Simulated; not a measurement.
# Sc2Si2Sm2, r2SCAN: a self-consistent calculation at fixed positions

Program: an electronic-structure code (development build), plane waves with its own PAW datasets. The cell is strained, with displaced atoms. It was generated, and needn't be a real material.

## Input

Lengths are in Å, energies in eV and positions fractional. Keys for the starting density, mixing and convergence are left out.

```yaml
crystal:
  lattice:
    - [0.025838, 4.148144, 0.020486]
    - [4.100686, 0.025838, -0.025293]
    - [2.109508, 2.049533, -7.724238]
  atoms:
    - { symbol: Sc, position: [0.49425, 0.980023, 0.003335] }
    - { symbol: Sc, position: [0.009906, 0.503552, 0.000255] }
    - { symbol: Si, position: [0.127104, 0.111723, 0.761679] }
    - { symbol: Si, position: [0.864347, 0.87497, 0.241899] }
    - { symbol: Sm, position: [0.304229, 0.327983, 0.348577] }
    - { symbol: Sm, position: [0.661624, 0.671385, 0.643498] }
kpoints:
  mp_grid: { grid: [5, 5, 3], shift: [0.5, 0.0, 0.5] }
magnetization:
  spin_polarized: false
scf:
  occupations: { method: fermi_dirac }
  lower_state_search: standard
hamiltonian:
  pseudopotentials: { kind: paw }
  xc: r2scan
basis:
  ecutwfc: 500
```

## Result

- Free energy: -22069.0276 eV per cell, -3678.1713 eV per atom (its zero depends on the PAW datasets)
- Energy extrapolated to zero smearing: -22068.8403 eV per cell
- Valence electrons: 62
- k-points at the start of the run: 38
- Spin: not polarised

Electrons near each atom are the smooth valence density's integral over a sphere (radii in Å: Sc 1.40, Si 1.40, Sm 1.40). The spheres may overlap, only waves up to 11 Å⁻¹ are summed, and the values aren't ionic charges.

| Atom | Electrons |
|---|---|
| Sc 1 | 9.71 |
| Sc 2 | 9.72 |
| Si 3 | 3.49 |
| Si 4 | 3.51 |
| Sm 5 | 13.75 |
| Sm 6 | 13.73 |

Long-wave Fourier components of the smooth valence density, as its integral over the cell times exp(-iG·r), in electrons:

| h k l | d, Å | Re | Im |
|---|---|---|---|
| 0 0 1 | 7.721 | 3.18 | -0.66 |
| 1 0 0 | 4.016 | -6.67 | -1.71 |
| 1 0 1 | 3.996 | -6.80 | -1.89 |
| 0 1 1 | 3.975 | -6.28 | 0.84 |
| 0 1 0 | 3.951 | -7.36 | 1.25 |
| 0 0 2 | 3.861 | 5.19 | -0.55 |
| 1 0 -1 | 3.245 | 16.2 | 0.64 |
| 0 1 2 | 3.226 | 16.2 | 1.63 |
| 1 0 2 | 3.214 | 16.3 | 2.47 |
| 0 1 -1 | 3.188 | 16.3 | 0.58 |
| 1 1 1 | 2.934 | 6.73 | 2.04 |
| 1 -1 0 | 2.898 | 6.54 | 2.46 |
| 1 1 2 | 2.745 | -20.9 | -1.69 |
| 1 1 0 | 2.741 | -20.8 | -1.44 |

This state isn't known to be the ground state.
